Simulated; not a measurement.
# Ca2In4P4, r2SCAN: a self-consistent calculation at fixed positions

Program: an electronic-structure code (development build), plane waves with its own PAW datasets. The cell matches entry 2017323 of the Crystallography Open Database, at 0.998 times its volume per atom.

## Input

Lengths are in Å, energies in eV and positions fractional. Keys for the starting density, mixing and convergence are left out.

```yaml
crystal:
  lattice:
    - [2.009649, 3.48081, 0.0]
    - [-2.009649, 3.48081, 0.0]
    - [0.0, 0.0, 17.396304]
  atoms:
    - { symbol: Ca, position: [0.0, 0.0, 0.5] }
    - { symbol: Ca, position: [0.0, 0.0, 0.0] }
    - { symbol: In, position: [0.6667, 0.6666, 0.32934] }
    - { symbol: In, position: [0.3334, 0.3333, 0.82934] }
    - { symbol: In, position: [0.6667, 0.6666, 0.17066] }
    - { symbol: In, position: [0.3333, 0.3333, 0.67066] }
    - { symbol: P, position: [0.3333, 0.3334, 0.39679] }
    - { symbol: P, position: [0.6666, 0.6667, 0.89679] }
    - { symbol: P, position: [0.3333, 0.3334, 0.10321] }
    - { symbol: P, position: [0.6667, 0.6667, 0.60321] }
kpoints:
  mp_grid: { grid: [5, 5, 1], shift: [0.0, 0.0, 0.5] }
magnetization:
  spin_polarized: false
scf:
  occupations: { method: gaussian, width: 0.125 }
  lower_state_search: "off"
hamiltonian:
  pseudopotentials: { kind: paw }
  xc: r2scan
basis:
  ecutwfc: 500
```

## Result

- Free energy: -29135.0194 eV per cell, -2913.5019 eV per atom (its zero depends on the PAW datasets)
- Energy extrapolated to zero smearing: -29135.0194 eV per cell
- Valence electrons: 92
- k-points at the start of the run: 9
- Spin: not polarised

Electrons near each atom are the smooth valence density's integral over a sphere (radii in Å: Ca 1.40, In 1.40, P 1.39). The spheres may overlap, only waves up to 11 Å⁻¹ are summed, and the values aren't ionic charges.

| Atom | Electrons |
|---|---|
| Ca 1 | 8.44 |
| Ca 2 | 8.44 |
| In 3 | 11.52 |
| In 4 | 11.52 |
| In 5 | 11.52 |
| In 6 | 11.52 |
| P 7 | 4.62 |
| P 8 | 4.62 |
| P 9 | 4.62 |
| P 10 | 4.62 |

Long-wave Fourier components of the smooth valence density, as its integral over the cell times exp(-iG·r), in electrons:

| h k l | d, Å | Re | Im |
|---|---|---|---|
| 0 0 2 | 8.698 | -3.06 | 0.00 |
| 0 0 4 | 4.349 | -12.2 | 0.00 |
| 0 1 0 | 3.481 | -9.53 | 0.00 |
| 1 0 0 | 3.481 | -9.52 | 0.00 |
| 1 1 0 | 3.481 | -9.52 | 0.00 |
| 0 1 1 | 3.413 | 20.6 | 0.01 |
| 0 1 -1 | 3.413 | -20.6 | -0.01 |
| 1 0 1 | 3.413 | 20.6 | 0.00 |
| 1 0 -1 | 3.413 | -20.6 | 0.01 |
| 1 1 1 | 3.413 | -20.6 | 0.00 |
| 1 1 -1 | 3.413 | 20.6 | 0.01 |
| 0 1 2 | 3.232 | 19.5 | 0.00 |
| 0 1 -2 | 3.232 | 19.5 | 0.00 |
| 1 0 2 | 3.232 | 19.5 | -0.01 |

This state isn't known to be the ground state.
